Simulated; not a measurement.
# ClLuO4SbBi, PBE: a self-consistent calculation at fixed positions

Program: an electronic-structure code (development build), plane waves with its own PAW datasets. The cell is a crystal's, with a point defect. It was generated, and needn't be a real material.

## Input

Lengths are in Å, energies in eV and positions fractional. Keys for the starting density, mixing and convergence are left out.

```yaml
crystal:
  lattice:
    - [3.87695, 0.011881, 0.015564]
    - [0.011881, 3.932969, -0.052037]
    - [0.036053, -0.120538, 9.143587]
  atoms:
    - { symbol: Cl, position: [0.985416, 0.012866, 0.495918] }
    - { symbol: Lu, position: [0.017897, 0.998764, 0.00739] }
    - { symbol: O, position: [0.519794, 0.027315, 0.868165] }
    - { symbol: O, position: [0.99718, 0.502424, 0.845519] }
    - { symbol: O, position: [0.510916, 0.974895, 0.157634] }
    - { symbol: O, position: [0.991903, 0.499569, 0.1668] }
    - { symbol: Sb, position: [0.515241, 0.523344, 0.719126] }
    - { symbol: Bi, position: [0.467873, 0.532516, 0.269981] }
kpoints:
  mp_grid: { grid: [5, 5, 2], shift: [0.0, 0.5, 0.0] }
magnetization:
  spin_polarized: false
scf:
  occupations: { method: fermi_dirac }
  lower_state_search: "off"
hamiltonian:
  pseudopotentials: { kind: paw }
  xc: pbe
basis:
  ecutwfc: 420
```

## Result

- Free energy: -36967.6564 eV per cell, -4620.9570 eV per atom (its zero depends on the PAW datasets)
- Energy extrapolated to zero smearing: -36967.6563 eV per cell
- Valence electrons: 86
- k-points at the start of the run: 26
- Spin: not polarised

Electrons near each atom are the smooth valence density's integral over a sphere (radii in Å: Cl 1.28, Lu 1.40, O 0.95, Sb 1.40, Bi 1.40). The spheres may overlap, only waves up to 11 Å⁻¹ are summed, and the values aren't ionic charges.

| Atom | Electrons |
|---|---|
| Cl 1 | 6.16 |
| Lu 2 | 22.82 |
| O 3 | 5.61 |
| O 4 | 5.62 |
| O 5 | 5.73 |
| O 6 | 5.73 |
| Sb 7 | 12.73 |
| Bi 8 | 12.89 |

Long-wave Fourier components of the smooth valence density, as its integral over the cell times exp(-iG·r), in electrons:

| h k l | d, Å | Re | Im |
|---|---|---|---|
| 0 0 1 | 9.141 | 26.1 | -2.10 |
| 0 0 2 | 4.571 | -2.42 | -2.42 |
| 0 1 0 | 3.932 | 4.22 | 3.27 |
| 1 0 0 | 3.877 | 4.18 | -1.36 |
| 0 1 -1 | 3.647 | 16.8 | 1.83 |
| 1 0 1 | 3.579 | 13.8 | -3.07 |
| 0 1 1 | 3.578 | 19.9 | -2.06 |
| 1 0 -1 | 3.559 | 19.5 | -0.27 |
| 0 0 3 | 3.047 | 4.28 | 0.41 |
| 0 1 -2 | 3.020 | 36.5 | -3.05 |
| 1 0 2 | 2.968 | 34.3 | -1.24 |
| 1 0 -2 | 2.945 | 33.4 | -1.09 |
| 0 1 2 | 2.942 | 38.7 | -3.04 |
| 1 1 0 | 2.769 | 17.6 | -3.04 |

This state isn't known to be the ground state.
